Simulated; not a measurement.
# O14As4Mg4, r2SCAN: a self-consistent calculation at fixed positions

Program: an electronic-structure code (development build), plane waves with its own PAW datasets. The cell is strained, with displaced atoms. It was generated, and needn't be a real material.

## Input

Lengths are in Å, energies in eV and positions fractional. Keys for the starting density, mixing and convergence are left out.

```yaml
crystal:
  lattice:
    - [3.249049, 4.213633, 0.002769]
    - [3.26885, -4.228958, 0.002218]
    - [2.254285, -0.005916, -9.127802]
  atoms:
    - { symbol: O, position: [0.391635, 0.059522, 0.145569] }
    - { symbol: O, position: [0.390532, 0.063432, 0.645942] }
    - { symbol: O, position: [0.931209, 0.606745, 0.35269] }
    - { symbol: O, position: [0.936982, 0.612669, 0.851779] }
    - { symbol: O, position: [0.602301, 0.934869, 0.35652] }
    - { symbol: O, position: [0.604056, 0.935214, 0.853924] }
    - { symbol: O, position: [0.072898, 0.395408, 0.138722] }
    - { symbol: O, position: [0.068215, 0.391319, 0.647611] }
    - { symbol: As, position: [0.234667, 0.226365, 0.050586] }
    - { symbol: As, position: [0.233636, 0.228276, 0.553971] }
    - { symbol: As, position: [0.783814, 0.771884, 0.445752] }
    - { symbol: As, position: [0.7698, 0.763928, 0.942745] }
    - { symbol: O, position: [0.398426, 0.411032, 0.376659] }
    - { symbol: O, position: [0.40148, 0.396849, 0.882908] }
    - { symbol: O, position: [0.600539, 0.595878, 0.117568] }
    - { symbol: O, position: [0.582876, 0.588334, 0.620083] }
    - { symbol: O, position: [0.003745, 0.998692, 0.002065] }
    - { symbol: O, position: [0.001629, 0.994591, 0.502636] }
    - { symbol: Mg, position: [0.313793, 0.694772, 0.252823] }
    - { symbol: Mg, position: [0.300846, 0.691876, 0.750224] }
    - { symbol: Mg, position: [0.704141, 0.3106, 0.247006] }
    - { symbol: Mg, position: [0.699353, 0.300604, 0.751289] }
kpoints:
  mp_grid: { grid: [4, 4, 2], shift: [0.5, 0.0, 0.5] }
magnetization:
  spin_polarized: false
scf:
  occupations: { method: fermi_dirac }
  lower_state_search: "off"
hamiltonian:
  pseudopotentials: { kind: paw }
  xc: r2scan
basis:
  ecutwfc: 500
```

## Result

- Free energy: -35131.3869 eV per cell, -1596.8812 eV per atom (its zero depends on the PAW datasets)
- Energy extrapolated to zero smearing: -35131.3869 eV per cell
- Valence electrons: 184
- k-points at the start of the run: 16
- Spin: not polarised

Electrons near each atom are the smooth valence density's integral over a sphere (radii in Å: O 0.95, As 1.40, Mg 1.40). The spheres may overlap, only waves up to 11 Å⁻¹ are summed, and the values aren't ionic charges.

| Atom | Electrons |
|---|---|
| O 1 | 5.92 |
| O 2 | 5.94 |
| O 3 | 5.96 |
| O 4 | 5.98 |
| O 5 | 5.85 |
| O 6 | 5.90 |
| O 7 | 5.92 |
| O 8 | 5.91 |
| As 9 | 17.33 |
| As 10 | 16.95 |
| As 11 | 16.96 |
| As 12 | 16.96 |
| O 13 | 5.81 |
| O 14 | 5.88 |
| O 15 | 5.83 |
| O 16 | 5.79 |
| O 17 | 6.00 |
| O 18 | 6.04 |
| Mg 19 | 9.70 |
| Mg 20 | 9.67 |
| Mg 21 | 9.55 |
| Mg 22 | 9.63 |

Long-wave Fourier components of the smooth valence density, as the integral over the cell of the density times exp(-iG·r), in electrons:

| h k l | d, Å | Re | Im |
|---|---|---|---|
| 0 0 1 | 9.130 | 0.52 | 0.71 |
| 0 1 0 | 5.075 | -9.61 | 0.45 |
| 1 0 0 | 5.053 | -8.99 | -1.24 |
| 0 1 1 | 4.848 | 0.24 | -0.36 |
| 1 0 1 | 4.828 | -0.25 | 0.57 |
| 0 0 2 | 4.565 | 5.58 | 0.46 |
| 1 -1 0 | 4.221 | 33.3 | -1.57 |
| 0 1 -1 | 4.113 | -1.08 | -1.04 |
| 1 0 -1 | 4.102 | -1.15 | 0.05 |
| 1 -1 -1 | 3.832 | 0.03 | -0.31 |
| 1 -1 1 | 3.831 | 0.08 | -0.47 |
| 0 1 2 | 3.773 | -13.2 | -0.94 |
| 1 0 2 | 3.763 | -12.9 | -0.53 |
| 1 1 1 | 3.239 | -2.23 | -1.66 |

This state isn't known to be the ground state.
